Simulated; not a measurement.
# In3La, r2SCAN: a self-consistent calculation at fixed positions

Program: an electronic-structure code (development build), plane waves with its own PAW datasets. The cell is a known structure type with other elements put in, at an estimated volume, with no exact symmetry. It was generated, and needn't be a real material.

## Input

Lengths are in Å, energies in eV and positions fractional. Keys for the starting density, mixing and convergence are left out.

```yaml
crystal:
  lattice:
    - [4.69770693, -0.02624703, -0.02231865]
    - [-0.02624703, 4.72923541, -0.04923714]
    - [-0.02231865, -0.04923714, 4.74400057]
  atoms:
    - { symbol: In, position: [0.972186, 0.514479, 0.436432] }
    - { symbol: In, position: [0.503305, 0.987977, 0.547316] }
    - { symbol: In, position: [0.481594, 0.455157, 0.014711] }
    - { symbol: La, position: [0.969347, 0.997581, 0.044876] }
kpoints:
  mp_grid: { grid: [4, 4, 4], shift: [0.5, 0.0, 0.0] }
magnetization:
  spin_polarized: false
scf:
  occupations: { method: cold, width: 0.0683 }
  lower_state_search: "off"
hamiltonian:
  pseudopotentials: { kind: paw }
  xc: r2scan
basis:
  ecutwfc: 500
```

## Result

- Free energy: -23101.8712 eV per cell, -5775.4678 eV per atom (its zero depends on the PAW datasets)
- Energy extrapolated to zero smearing: -23101.8706 eV per cell
- Valence electrons: 50
- k-points at the start of the run: 32
- Spin: not polarised

Electrons near each atom are the smooth valence density's integral over a sphere (radii in Å: In 1.40, La 1.40). The spheres may overlap, only waves up to 11 Å⁻¹ are summed, and the values aren't ionic charges.

| Atom | Electrons |
|---|---|
| In 1 | 11.52 |
| In 2 | 11.47 |
| In 3 | 11.49 |
| La 4 | 8.31 |

Long-wave Fourier components of the smooth valence density, as its integral over the cell times exp(-iG·r), in electrons:

| h k l | d, Å | Re | Im |
|---|---|---|---|
| 0 0 1 | 4.743 | -2.23 | -3.89 |
| 0 1 0 | 4.728 | -2.71 | -1.04 |
| 1 0 0 | 4.697 | -3.37 | 2.14 |
| 0 1 -1 | 3.384 | -3.67 | -8.63 |
| 1 0 -1 | 3.354 | -4.08 | 4.57 |
| 1 -1 0 | 3.351 | -3.47 | -1.91 |
| 1 0 1 | 3.322 | -2.74 | -7.66 |
| 0 1 1 | 3.314 | -3.87 | 1.52 |
| 1 1 0 | 3.314 | -4.32 | 3.00 |
| 1 -1 1 | 2.747 | 21.9 | -0.49 |
| 1 1 -1 | 2.744 | 22.1 | 5.03 |
| 1 -1 -1 | 2.727 | 23.4 | 1.38 |
| 1 1 1 | 2.689 | 22.2 | 3.34 |
| 0 0 2 | 2.372 | 16.9 | -1.45 |

This state isn't known to be the ground state.
